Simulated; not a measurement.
# Ti4Rh2B4, r2SCAN: a self-consistent calculation at fixed positions

Program: an electronic-structure code (development build), plane waves with its own PAW datasets. The cell is a slab in vacuum. It was generated, and needn't be a real material.

## Input

Lengths are in Å, energies in eV and positions fractional. Keys for the starting density, mixing and convergence are left out.

```yaml
crystal:
  lattice:
    - [5.756183, 0.0, 0.0]
    - [0.009948, 5.788666, 0.0]
    - [0.0, 0.0, 18.6200623]
  atoms:
    - { symbol: Ti, position: [0.210455, 0.689654, 0.54092268] }
    - { symbol: Ti, position: [0.353278, 0.196057, 0.54350314] }
    - { symbol: Ti, position: [0.832607, 0.340278, 0.53997812] }
    - { symbol: Ti, position: [0.698166, 0.832826, 0.54153551] }
    - { symbol: Rh, position: [0.007032, 3.9e-05, 0.45657874] }
    - { symbol: Rh, position: [0.513004, 0.501005, 0.45940062] }
    - { symbol: B, position: [0.390734, 0.881034, 0.45710716] }
    - { symbol: B, position: [0.116927, 0.384964, 0.45842398] }
    - { symbol: B, position: [0.619845, 0.111558, 0.45649686] }
    - { symbol: B, position: [0.893208, 0.623195, 0.46112768] }
kpoints:
  mp_grid: { grid: [3, 3, 1], shift: [0.5, 0.0, 0.0] }
magnetization:
  spin_polarized: false
scf:
  occupations: { method: fermi_dirac, width: 0.0861 }
  lower_state_search: "off"
hamiltonian:
  pseudopotentials: { kind: paw }
  xc: r2scan
efield:
  axis: 3
  dipole_correction: true
basis:
  ecutwfc: 500
```

## Result

- Free energy: -23469.4386 eV per cell, -2346.9439 eV per atom (its zero depends on the PAW datasets)
- Energy extrapolated to zero smearing: -23469.3372 eV per cell
- Valence electrons: 94
- k-points at the start of the run: 5
- Spin: not polarised

Electrons near each atom are the smooth valence density's integral over a sphere (radii in Å: Ti 1.40, Rh 1.40, B 1.15). The spheres may overlap, only waves up to 11 Å⁻¹ are summed, and the values aren't ionic charges.

| Atom | Electrons |
|---|---|
| Ti 1 | 11.00 |
| Ti 2 | 10.93 |
| Ti 3 | 11.03 |
| Ti 4 | 11.01 |
| Rh 5 | 16.38 |
| Rh 6 | 16.46 |
| B 7 | 2.79 |
| B 8 | 2.74 |
| B 9 | 2.77 |
| B 10 | 2.85 |

Long-wave Fourier components of the smooth valence density, as its integral over the cell times exp(-iG·r), in electrons:

| h k l | d, Å | Re | Im |
|---|---|---|---|
| 0 0 1 | 18.620 | -89.3 | 0.32 |
| 0 0 2 | 9.310 | 76.4 | -0.47 |
| 0 0 3 | 6.207 | -58.2 | 0.55 |
| 0 1 0 | 5.789 | -0.72 | 0.38 |
| 1 0 0 | 5.756 | -1.81 | 1.10 |
| 0 1 1 | 5.528 | 0.88 | -0.83 |
| 0 1 -1 | 5.528 | 0.72 | 0.06 |
| 1 0 1 | 5.499 | 1.83 | -1.93 |
| 1 0 -1 | 5.499 | 1.63 | -0.25 |
| 0 1 2 | 4.916 | -1.14 | 1.21 |
| 0 1 -2 | 4.916 | -0.86 | -0.39 |
| 1 0 2 | 4.896 | -1.70 | 2.57 |
| 1 0 -2 | 4.896 | -1.32 | -0.45 |
| 0 0 4 | 4.655 | 37.9 | -0.89 |

This state isn't known to be the ground state.
